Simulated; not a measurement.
# HgAu4SnRb2, a composed functional: a self-consistent calculation at fixed positions

Program: an electronic-structure code (development build), plane waves with its own PAW datasets. The cell is a known structure type with other elements put in, at an estimated volume. It was generated, and needn't be a real material.

## Input

Lengths are in Å, energies in eV and positions fractional. Keys for the starting density, mixing and convergence are left out.

```yaml
crystal:
  lattice:
    - [-4.077363, 4.077363, 3.420129]
    - [4.077363, -4.077363, 3.420129]
    - [4.077363, 4.077363, -3.420129]
  atoms:
    - { symbol: Hg, position: [0.0, 0.0, 0.0] }
    - { symbol: Au, position: [0.4297, 0.4297, 0.3422] }
    - { symbol: Au, position: [0.5703, 0.9125, 0.0] }
    - { symbol: Au, position: [0.0875, 0.0875, 0.6578] }
    - { symbol: Au, position: [0.9125, 0.5703, 0.0] }
    - { symbol: Sn, position: [0.5, 0.5, 0.0] }
    - { symbol: Rb, position: [0.0, 0.5, 0.5] }
    - { symbol: Rb, position: [0.5, 0.0, 0.5] }
kpoints:
  mp_grid: { grid: [2, 2, 2], shift: [0, 0, 0] }
magnetization:
  spin_polarized: false
scf:
  occupations: { method: methfessel_paxton, width: 0.1637 }
hamiltonian:
  pseudopotentials: { kind: paw }
  xc:
    exchange: pbe
    correlation: pbe
    exx: { coeff: 0.234, omega: 0.222 }
basis:
  ecutwfc: 420
```

## Result

The hybrid ran on the mesh above. Its free energy and density were then corrected to a 4×4×3 mesh, by adding the change that a PBE run showed between the two meshes.

- Free energy: -78991.0835 eV per cell, -9873.8854 eV per atom (its zero depends on the PAW datasets)
- Valence electrons: 128
- k-points at the start of the run: 4
- Spin: not polarised

Electrons near each atom are the smooth valence density's integral over a sphere (radii in Å: Hg 1.40, Au 1.40, Sn 1.40, Rb 1.40). The spheres may overlap, only waves up to 11 Å⁻¹ are summed, and the values aren't ionic charges.

| Atom | Electrons |
|---|---|
| Hg 1 | 18.73 |
| Au 2 | 17.88 |
| Au 3 | 17.88 |
| Au 4 | 17.88 |
| Au 5 | 17.88 |
| Sn 6 | 12.40 |
| Rb 7 | 7.49 |
| Rb 8 | 7.49 |

Long-wave Fourier components of the smooth valence density, as its integral over the cell times exp(-iG·r), in electrons:

| h k l | d, Å | Re | Im |
|---|---|---|---|
| 0 0 1 | 5.766 | 30.3 | 0.00 |
| 1 -1 0 | 5.766 | 30.3 | 0.00 |
| 0 1 0 | 5.241 | 3.93 | 0.00 |
| 0 1 -1 | 5.241 | 3.92 | 0.00 |
| 1 0 0 | 5.241 | 3.93 | 0.00 |
| 1 0 -1 | 5.241 | 3.92 | 0.00 |
| 1 -1 1 | 4.077 | 4.75 | 0.00 |
| 1 -1 -1 | 4.077 | 4.75 | 0.00 |
| 1 1 -1 | 3.420 | -19.2 | 0.00 |
| 0 1 1 | 3.218 | 5.35 | 36.6 |
| 0 1 -2 | 3.218 | 5.35 | 36.6 |
| 1 0 1 | 3.218 | 5.35 | 36.6 |
| 1 0 -2 | 3.218 | 5.35 | 36.6 |
| 1 -2 0 | 3.218 | 5.34 | 36.6 |

This state isn't known to be the ground state.
